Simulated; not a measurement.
# La8Se6O8, a composed functional: a self-consistent calculation at fixed positions

Program: an electronic-structure code (development build), plane waves with its own PAW datasets. The cell is a slab in vacuum. It was generated, and needn't be a real material.

## Input

Lengths are in Å, energies in eV and positions fractional. Keys for the starting density, mixing and convergence are left out.

```yaml
crystal:
  lattice:
    - [7.101721, 0.0, 0.0]
    - [-1.352783, -4.063466, 0.0]
    - [0.0, 0.0, 32.52506808]
  atoms:
    - { symbol: La, position: [0.997086, 0.990097, 0.26133689] }
    - { symbol: La, position: [0.047234, 0.007689, 0.53175126] }
    - { symbol: La, position: [0.056255, 0.997758, 0.39972647] }
    - { symbol: La, position: [0.097934, 0.024137, 0.66606222] }
    - { symbol: La, position: [0.402282, 0.669381, 0.46673605] }
    - { symbol: La, position: [0.454328, 0.668625, 0.73866312] }
    - { symbol: La, position: [0.381926, 0.65109, 0.32235499] }
    - { symbol: La, position: [0.434441, 0.704035, 0.59595685] }
    - { symbol: Se, position: [0.746976, 0.345213, 0.43262313] }
    - { symbol: Se, position: [0.781209, 0.35089, 0.70261416] }
    - { symbol: Se, position: [0.728399, 0.386536, 0.3573331] }
    - { symbol: Se, position: [0.775915, 0.313086, 0.63020872] }
    - { symbol: Se, position: [0.635979, 0.352142, 0.26191955] }
    - { symbol: Se, position: [0.673165, 0.326405, 0.53302681] }
    - { symbol: O, position: [0.217159, 0.045384, 0.46197103] }
    - { symbol: O, position: [0.250763, 0.085002, 0.73727826] }
    - { symbol: O, position: [0.190686, 0.101837, 0.32771194] }
    - { symbol: O, position: [0.244759, 0.076055, 0.59746398] }
    - { symbol: O, position: [0.176144, 0.570866, 0.26210574] }
    - { symbol: O, position: [0.224207, 0.575545, 0.5319884] }
    - { symbol: O, position: [0.269875, 0.613974, 0.39606933] }
    - { symbol: O, position: [0.307052, 0.607331, 0.66662265] }
kpoints:
  mp_grid: { grid: [3, 5, 1], shift: [0.5, 0.5, 0.0] }
magnetization:
  spin_polarized: false
scf:
  occupations: { method: fermi_dirac }
  lower_state_search: "off"
hamiltonian:
  pseudopotentials: { kind: paw }
  xc: { exchange: slater, correlation: pbe }
efield:
  axis: 3
  dipole_correction: true
basis:
  ecutwfc: 420
```

## Result

- Free energy: -84571.6722 eV per cell, -3844.1669 eV per atom (its zero depends on the PAW datasets)
- Energy extrapolated to zero smearing: -84571.6051 eV per cell
- Valence electrons: 232
- k-points at the start of the run: 8
- Spin: not polarised

Electrons near each atom are the smooth valence density's integral over a sphere (radii in Å: La 1.40, Se 1.40, O 0.95). The spheres may overlap, only waves up to 11 Å⁻¹ are summed, and the values aren't ionic charges.

| Atom | Electrons |
|---|---|
| La 1 | 8.11 |
| La 2 | 8.12 |
| La 3 | 8.18 |
| La 4 | 8.14 |
| La 5 | 8.14 |
| La 6 | 8.08 |
| La 7 | 8.17 |
| La 8 | 8.14 |
| Se 9 | 14.96 |
| Se 10 | 15.02 |
| Se 11 | 14.88 |
| Se 12 | 14.97 |
| Se 13 | 14.85 |
| Se 14 | 14.88 |
| O 15 | 5.58 |
| O 16 | 5.46 |
| O 17 | 5.54 |
| O 18 | 5.55 |
| O 19 | 5.52 |
| O 20 | 5.57 |
| O 21 | 5.52 |
| O 22 | 5.52 |

Long-wave Fourier components of the smooth valence density, as its integral over the cell times exp(-iG·r), in electrons:

| h k l | d, Å | Re | Im |
|---|---|---|---|
| 0 0 1 | 32.525 | -136 | -6.03 |
| 0 0 2 | 16.262 | -18.3 | -1.58 |
| 0 0 3 | 10.842 | 46.6 | 5.22 |
| 0 0 4 | 8.131 | 12.8 | 6.83 |
| 1 0 0 | 6.738 | -6.92 | 10.5 |
| 1 0 1 | 6.598 | 5.61 | -8.09 |
| 1 0 -1 | 6.598 | -0.26 | -3.80 |
| 0 0 5 | 6.505 | -21.3 | -10.9 |
| 1 0 2 | 6.225 | 2.51 | -4.18 |
| 1 0 -2 | 6.225 | -0.69 | -2.06 |
| 1 0 3 | 5.723 | 4.22 | 6.87 |
| 1 0 -3 | 5.723 | 5.45 | 9.31 |
| 0 0 6 | 5.421 | -17.7 | -7.73 |
| 1 0 4 | 5.188 | -19.3 | 5.25 |

This state isn't known to be the ground state.
